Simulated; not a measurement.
# Co10Gd2, PBE +U: a self-consistent calculation at fixed positions

Program: an electronic-structure code (development build), plane waves with its own PAW datasets. The cell is a known structure type with other elements put in, at an estimated volume. It was generated, and needn't be a real material.

## Input

Lengths are in Å, energies in eV and positions fractional. Keys for the starting density, mixing and convergence are left out.

```yaml
crystal:
  lattice:
    - [4.99993982, 0.0, 4.03845242]
    - [-2.49996991, 4.3300767, 0.0]
    - [4.99993982, 0.0, -4.03845242]
  atoms:
    - { symbol: Co, position: [0.16665, 0.6667, 0.16665], spin: 3.0 }
    - { symbol: Co, position: [0.66665, 0.6667, 0.66665], spin: 3.0 }
    - { symbol: Co, position: [0.3333, 0.3333, 0.3333], spin: 3.0 }
    - { symbol: Co, position: [0.8333, 0.3333, 0.8333], spin: 3.0 }
    - { symbol: Gd, position: [0.0, 0.0, 0.0], spin: 7.0 }
    - { symbol: Gd, position: [0.5, 0.0, 0.5], spin: 7.0 }
    - { symbol: Co, position: [0.0, 0.0, 0.5], spin: 3.0 }
    - { symbol: Co, position: [0.5, 0.0, 0.0], spin: 3.0 }
    - { symbol: Co, position: [0.0, 0.5, 0.5], spin: 3.0 }
    - { symbol: Co, position: [0.5, 0.5, 0.0], spin: 3.0 }
    - { symbol: Co, position: [0.25, 0.5, 0.75], spin: 3.0 }
    - { symbol: Co, position: [0.75, 0.5, 0.25], spin: 3.0 }
kpoints:
  mp_grid: { grid: [3, 4, 3], shift: [0.0, 0.5, 0.0] }
magnetization:
  spin_polarized: true
scf:
  occupations: { method: fermi_dirac }
hamiltonian:
  pseudopotentials: { kind: paw }
  xc: pbe
  hubbard:
    projectors: all-electron-ortho-atomic
    sites:
      - { species: Co, l: d, u_eff: 3.28 }
      - { species: Gd, l: f, u_eff: 6.31 }
basis:
  ecutwfc: 420
```

## Result

- Free energy: -69906.8102 eV per cell, -5825.5675 eV per atom (its zero depends on the PAW datasets)
- Energy extrapolated to zero smearing: -69906.7135 eV per cell
- Valence electrons: 206
- k-points at the start of the run: 18 (the crystal's symmetry wasn't imposed)
- Spin: collinear

Electrons near each atom are the smooth valence density's integral over a sphere (radii in Å: Co 1.39, Gd 1.40). The spheres may overlap, only waves up to 11 Å⁻¹ are summed, and the values aren't ionic charges. The spin moments are the program's own, from other spheres that don't overlap.

| Atom | Electrons | Spin moment, μB |
|---|---|---|
| Co 1 | 16.80 | -1.79 |
| Co 2 | 16.80 | -1.79 |
| Co 3 | 16.80 | -1.79 |
| Co 4 | 16.80 | -1.79 |
| Gd 5 | 15.77 | 7.27 |
| Gd 6 | 15.77 | 7.27 |
| Co 7 | 16.84 | -1.87 |
| Co 8 | 16.82 | -1.84 |
| Co 9 | 16.83 | -1.85 |
| Co 10 | 16.84 | -1.84 |
| Co 11 | 16.83 | -1.83 |
| Co 12 | 16.83 | -1.83 |

Long-wave Fourier components of the smooth valence density, as its integral over the cell times exp(-iG·r), in electrons:

| h k l | d, Å | Re | Im |
|---|---|---|---|
| 0 1 0 | 4.330 | -31.5 | 0.00 |
| 1 -1 1 | 4.330 | -31.5 | -0.01 |
| 1 0 1 | 4.330 | -31.5 | -0.01 |
| 0 1 -1 | 4.251 | -0.02 | 0.00 |
| 1 -1 0 | 4.251 | 0.02 | 0.00 |
| 1 0 -1 | 4.038 | -2.60 | 0.00 |
| 1 1 -1 | 2.953 | 20.5 | 0.00 |
| 1 -1 -1 | 2.953 | 20.5 | 0.00 |
| 0 0 2 | 2.953 | 20.5 | -0.01 |
| 0 1 -2 | 2.953 | 20.5 | 0.01 |
| 2 0 0 | 2.953 | 20.5 | -0.01 |
| 2 -1 0 | 2.953 | 20.5 | -0.01 |
| 1 0 2 | 2.718 | -0.06 | 0.00 |
| 2 0 1 | 2.718 | 0.06 | 0.00 |

A later search on this cell and these settings reached a lower state, so the state above isn't the ground state.
